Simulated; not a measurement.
# Sr3V2O8, r2SCAN: a self-consistent calculation at fixed positions

Program: an electronic-structure code (development build), plane waves with its own PAW datasets. The cell is a known structure type with other elements put in, then strained and with its atoms displaced. It was generated, and needn't be a real material.

## Input

Lengths are in Å, energies in eV and positions fractional. Keys for the starting density, mixing and convergence are left out.

```yaml
crystal:
  lattice:
    - [-0.00425, 5.493326, -0.005572]
    - [4.884054, -2.750446, 0.008086]
    - [-1.655668, 2.754404, -6.425133]
  atoms:
    - { symbol: Sr, position: [0.005083, 0.004976, 0.999688] }
    - { symbol: Sr, position: [0.803533, 0.200463, 0.600137] }
    - { symbol: Sr, position: [0.199292, 0.806177, 0.401923] }
    - { symbol: V, position: [0.60327, 0.399511, 0.217082] }
    - { symbol: V, position: [0.409521, 0.600402, 0.777053] }
    - { symbol: O, position: [0.731141, 0.763407, 0.291102] }
    - { symbol: O, position: [0.280496, 0.250516, 0.705618] }
    - { symbol: O, position: [0.681835, 0.306404, 0.958183] }
    - { symbol: O, position: [0.325931, 0.6989, 0.044952] }
    - { symbol: O, position: [0.780858, 0.728652, 0.696831] }
    - { symbol: O, position: [0.748848, 0.271811, 0.299296] }
    - { symbol: O, position: [0.210796, 0.261343, 0.302692] }
    - { symbol: O, position: [0.250699, 0.734779, 0.69652] }
kpoints:
  mp_grid: { grid: [4, 4, 3], shift: [0.0, 0.0, 0.0] }
magnetization:
  spin_polarized: false
scf:
  occupations: { method: fermi_dirac }
  lower_state_search: "off"
hamiltonian:
  pseudopotentials: { kind: paw }
  xc: r2scan
basis:
  ecutwfc: 500
```

## Result

- Free energy: -21067.0741 eV per cell, -1620.5442 eV per atom (its zero depends on the PAW datasets)
- Energy extrapolated to zero smearing: -21067.0741 eV per cell
- Valence electrons: 104
- k-points at the start of the run: 26
- Spin: not polarised

Electrons near each atom are the smooth valence density's integral over a sphere (radii in Å: Sr 1.40, V 1.40, O 0.95). The spheres may overlap, only waves up to 11 Å⁻¹ are summed, and the values aren't ionic charges.

| Atom | Electrons |
|---|---|
| Sr 1 | 8.11 |
| Sr 2 | 8.13 |
| Sr 3 | 8.14 |
| V 4 | 14.87 |
| V 5 | 14.90 |
| O 6 | 5.76 |
| O 7 | 5.82 |
| O 8 | 5.78 |
| O 9 | 5.74 |
| O 10 | 5.77 |
| O 11 | 5.82 |
| O 12 | 5.72 |
| O 13 | 5.77 |

Long-wave Fourier components of the smooth valence density, as its integral over the cell times exp(-iG·r), in electrons:

| h k l | d, Å | Re | Im |
|---|---|---|---|
| 0 0 1 | 6.420 | -0.12 | -0.05 |
| 0 1 0 | 4.726 | -10.8 | -0.23 |
| 1 -1 1 | 4.654 | -11.1 | 0.52 |
| 1 0 0 | 4.644 | -9.70 | 0.60 |
| 0 1 -1 | 4.364 | 8.84 | 0.35 |
| 1 0 1 | 4.284 | 7.06 | -0.39 |
| 1 -1 0 | 4.282 | 5.24 | -0.52 |
| 0 1 1 | 3.419 | -13.6 | -1.01 |
| 1 -1 2 | 3.404 | -14.9 | 0.34 |
| 1 0 -1 | 3.395 | -15.7 | 1.32 |
| 0 0 2 | 3.210 | -22.7 | -1.16 |
| 0 1 -2 | 3.032 | 17.8 | -1.05 |
| 1 0 2 | 2.999 | 17.3 | -0.02 |
| 1 -1 -1 | 2.996 | 16.5 | -0.68 |

This state isn't known to be the ground state.
